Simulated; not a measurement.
# Cu2GeHgSe4, a composed functional: a self-consistent calculation at fixed positions

Program: an electronic-structure code (development build), plane waves with its own PAW datasets. The cell is a known structure type with other elements put in, then strained and with its atoms displaced. It was generated, and needn't be a real material.

## Input

Lengths are in Å, energies in eV and positions fractional. Keys for the starting density, mixing and convergence are left out.

```yaml
crystal:
  lattice:
    - [-0.003705, 5.69407, -0.072438]
    - [5.70222, -0.003705, -0.018843]
    - [2.867806, 2.91649, -5.580987]
  atoms:
    - { symbol: Cu, position: [0.242128, 0.765932, 0.504368] }
    - { symbol: Cu, position: [0.74488, 0.255353, 0.489223] }
    - { symbol: Ge, position: [0.499446, 0.501784, 0.011867] }
    - { symbol: Hg, position: [0.997694, 0.016721, 0.998461] }
    - { symbol: Se, position: [0.371011, 0.385686, 0.74959] }
    - { symbol: Se, position: [0.630771, 0.135522, 0.252801] }
    - { symbol: Se, position: [0.86565, 0.879064, 0.762545] }
    - { symbol: Se, position: [0.160777, 0.633875, 0.247099] }
kpoints:
  mp_grid: { grid: [2, 2, 2], shift: [0, 0, 0] }
magnetization:
  spin_polarized: false
scf:
  occupations: { method: fermi_dirac, width: 0.0329 }
hamiltonian:
  pseudopotentials: { kind: paw }
  xc:
    exchange: pbe
    correlation: pbe
    exx: [{ coeff: 0.181, omega: 1.017 }, { coeff: 0.039 }]
basis:
  ecutwfc: 420
```

## Result

The hybrid ran on the mesh above. Its free energy and density were then corrected to a 4×4×3 mesh, by adding the change that a PBE run showed between the two meshes.

- Free energy: -53239.8593 eV per cell, -6654.9824 eV per atom (its zero depends on the PAW datasets)
- Valence electrons: 136
- k-points at the start of the run: 8
- Spin: not polarised

Electrons near each atom are the smooth valence density's integral over a sphere (radii in Å: Cu 1.40, Ge 1.40, Hg 1.40, Se 1.40). The spheres may overlap, only waves up to 11 Å⁻¹ are summed, and the values aren't ionic charges.

| Atom | Electrons |
|---|---|
| Cu 1 | 18.58 |
| Cu 2 | 18.53 |
| Ge 3 | 13.01 |
| Hg 4 | 18.89 |
| Se 5 | 15.18 |
| Se 6 | 15.26 |
| Se 7 | 15.20 |
| Se 8 | 15.17 |

Long-wave Fourier components of the smooth valence density, as its integral over the cell times exp(-iG·r), in electrons:

| h k l | d, Å | Re | Im |
|---|---|---|---|
| 0 0 1 | 5.534 | -4.45 | -1.47 |
| 1 0 1 | 5.116 | 5.33 | 3.45 |
| 0 1 1 | 5.083 | 1.97 | 0.41 |
| 0 1 0 | 5.055 | 5.30 | -1.35 |
| 1 0 0 | 5.010 | 2.63 | -1.06 |
| 1 -1 0 | 4.032 | -6.35 | 2.47 |
| 1 1 1 | 4.026 | -7.04 | -5.66 |
| 1 1 2 | 3.291 | 47.3 | -47.6 |
| 1 -1 1 | 3.280 | 53.8 | 50.7 |
| 1 -1 -1 | 3.238 | 54.3 | -40.2 |
| 1 1 0 | 3.221 | 57.6 | 42.8 |
| 1 0 2 | 3.133 | 0.78 | 3.50 |
| 0 1 2 | 3.107 | 6.91 | 2.01 |
| 0 1 -1 | 3.088 | 4.27 | -0.96 |

This state isn't known to be the ground state.
